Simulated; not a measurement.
# Na4Cd2Sn2Au4Be2, r2SCAN: a self-consistent calculation at fixed positions

Program: an electronic-structure code (development build), plane waves with its own PAW datasets. The cell is a stack of two films. It was generated, and needn't be a real material.

## Input

Lengths are in Å, energies in eV and positions fractional. Keys for the starting density, mixing and convergence are left out.

```yaml
crystal:
  lattice:
    - [5.341096, -0.258891, -0.003462]
    - [-2.48948, 4.49821, -0.013862]
    - [-0.009682, -0.05264, 15.255489]
  atoms:
    - { symbol: Na, position: [0.376437, 0.482119, 0.598839] }
    - { symbol: Na, position: [0.709167, 0.1505, 0.271703] }
    - { symbol: Na, position: [0.380967, 0.482992, 0.379738] }
    - { symbol: Na, position: [0.713235, 0.161286, 0.049856] }
    - { symbol: Cd, position: [0.042089, 0.824175, 0.488704] }
    - { symbol: Cd, position: [0.051931, 0.817406, 0.163759] }
    - { symbol: Sn, position: [0.38825, 0.491632, 0.16315] }
    - { symbol: Sn, position: [0.715525, 0.15849, 0.490162] }
    - { symbol: Au, position: [0.228019, 0.278593, 0.860246] }
    - { symbol: Au, position: [0.706549, 0.008211, 0.801818] }
    - { symbol: Au, position: [0.897275, 0.611076, 0.927773] }
    - { symbol: Au, position: [0.049078, 0.681944, 0.734121] }
    - { symbol: Be, position: [0.9718, 0.383751, 0.833141] }
    - { symbol: Be, position: [0.962499, 0.895138, 0.83435] }
kpoints:
  mp_grid: { grid: [4, 4, 2], shift: [0.5, 0.5, 0.5] }
magnetization:
  spin_polarized: false
scf:
  occupations: { method: fermi_dirac }
  lower_state_search: "off"
hamiltonian:
  pseudopotentials: { kind: paw }
  xc: r2scan
basis:
  ecutwfc: 500
```

## Result

- Free energy: -87401.4957 eV per cell, -6242.9640 eV per atom (its zero depends on the PAW datasets)
- Energy extrapolated to zero smearing: -87401.4327 eV per cell
- Valence electrons: 184
- k-points at the start of the run: 16
- Spin: not polarised

Electrons near each atom are the smooth valence density's integral over a sphere (radii in Å: Na 1.40, Cd 1.40, Sn 1.40, Au 1.40, Be 1.31). The spheres may overlap, only waves up to 11 Å⁻¹ are summed, and the values aren't ionic charges.

| Atom | Electrons |
|---|---|
| Na 1 | 8.18 |
| Na 2 | 8.23 |
| Na 3 | 8.23 |
| Na 4 | 8.23 |
| Cd 5 | 18.67 |
| Cd 6 | 18.66 |
| Sn 7 | 12.20 |
| Sn 8 | 12.20 |
| Au 9 | 18.36 |
| Au 10 | 18.34 |
| Au 11 | 18.09 |
| Au 12 | 18.00 |
| Be 13 | 6.17 |
| Be 14 | 5.99 |

Long-wave Fourier components of the smooth valence density, as its integral over the cell times exp(-iG·r), in electrons:

| h k l | d, Å | Re | Im |
|---|---|---|---|
| 0 0 1 | 15.255 | 12.2 | 18.8 |
| 0 0 2 | 7.628 | -6.80 | 15.3 |
| 0 0 3 | 5.085 | -63.1 | -5.86 |
| 1 -1 0 | 4.576 | -2.83 | -14.8 |
| 1 0 0 | 4.548 | 33.6 | 2.86 |
| 1 -1 1 | 4.386 | -2.77 | -7.14 |
| 1 -1 -1 | 4.380 | 7.68 | 2.46 |
| 0 1 0 | 4.372 | -2.73 | 13.5 |
| 1 0 -1 | 4.364 | 11.0 | -9.66 |
| 1 0 1 | 4.353 | 4.71 | 20.5 |
| 0 1 -1 | 4.211 | -5.90 | -3.14 |
| 0 1 1 | 4.195 | -7.72 | -6.03 |
| 1 -1 2 | 3.929 | -8.84 | -12.4 |
| 1 -1 -2 | 3.920 | 10.9 | -19.3 |

This state isn't known to be the ground state.
